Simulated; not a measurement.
# Sm2Se6V2, a composed functional: a self-consistent calculation at fixed positions

Program: an electronic-structure code (development build), plane waves with its own PAW datasets. The cell is a known structure type with other elements put in, then strained and with its atoms displaced. It was generated, and needn't be a real material.

## Input

Lengths are in Å, energies in eV and positions fractional. Keys for the starting density, mixing and convergence are left out.

```yaml
crystal:
  lattice:
    - [3.869198, 0.019527, -0.008769]
    - [1.902594, -6.21635, -0.008753]
    - [0.021736, -0.006606, -9.696662]
  atoms:
    - { symbol: Sm, position: [0.760153, 0.488571, 0.756301] }
    - { symbol: Sm, position: [0.228224, 0.51147, 0.269626] }
    - { symbol: Se, position: [0.341832, 0.299874, 0.941481] }
    - { symbol: Se, position: [0.662137, 0.736139, 0.459589] }
    - { symbol: Se, position: [0.651094, 0.698677, 0.055934] }
    - { symbol: Se, position: [0.347712, 0.269783, 0.568017] }
    - { symbol: Se, position: [0.066085, 0.842683, 0.75866] }
    - { symbol: Se, position: [0.932573, 0.180375, 0.232233] }
    - { symbol: V, position: [0.970452, 0.018046, 0.994442] }
    - { symbol: V, position: [0.991705, 0.001761, 0.49725] }
kpoints:
  mp_grid: { grid: [5, 3, 2], shift: [0.5, 0.5, 0.0] }
magnetization:
  spin_polarized: false
scf:
  occupations: { method: cold, width: 0.025 }
hamiltonian:
  pseudopotentials: { kind: paw }
  xc: { exchange: r2scan, correlation: pbe }
basis:
  ecutwfc: 500
```

## Result

- Free energy: -55216.2022 eV per cell, -5521.6202 eV per atom (its zero depends on the PAW datasets)
- Energy extrapolated to zero smearing: -55216.2024 eV per cell
- Valence electrons: 154
- k-points at the start of the run: 16
- Spin: not polarised

Electrons near each atom are the smooth valence density's integral over a sphere (radii in Å: Sm 1.40, Se 1.40, V 1.40). The spheres may overlap, only waves up to 11 Å⁻¹ are summed, and the values aren't ionic charges.

| Atom | Electrons |
|---|---|
| Sm 1 | 13.66 |
| Sm 2 | 13.66 |
| Se 3 | 15.13 |
| Se 4 | 15.17 |
| Se 5 | 15.05 |
| Se 6 | 15.13 |
| Se 7 | 15.13 |
| Se 8 | 15.16 |
| V 9 | 11.78 |
| V 10 | 11.81 |

Long-wave Fourier components of the smooth valence density, as its integral over the cell times exp(-iG·r), in electrons:

| h k l | d, Å | Re | Im |
|---|---|---|---|
| 0 0 1 | 9.697 | 1.25 | 3.14 |
| 0 1 0 | 6.226 | -1.92 | -2.40 |
| 0 1 1 | 5.242 | -7.22 | -1.36 |
| 0 1 -1 | 5.236 | 0.45 | -4.26 |
| 0 0 2 | 4.848 | 11.7 | 0.15 |
| 0 1 2 | 3.828 | 16.3 | 0.27 |
| 0 1 -2 | 3.823 | 23.2 | 4.72 |
| 1 0 0 | 3.705 | 15.6 | 2.54 |
| 1 1 0 | 3.684 | 3.70 | 0.24 |
| 1 0 1 | 3.466 | 4.96 | 0.24 |
| 1 0 -1 | 3.457 | -2.55 | 3.57 |
| 1 1 1 | 3.449 | -1.15 | -2.32 |
| 1 1 -1 | 3.439 | 11.8 | -3.05 |
| 0 0 3 | 3.232 | -4.22 | 2.79 |

This state isn't known to be the ground state.
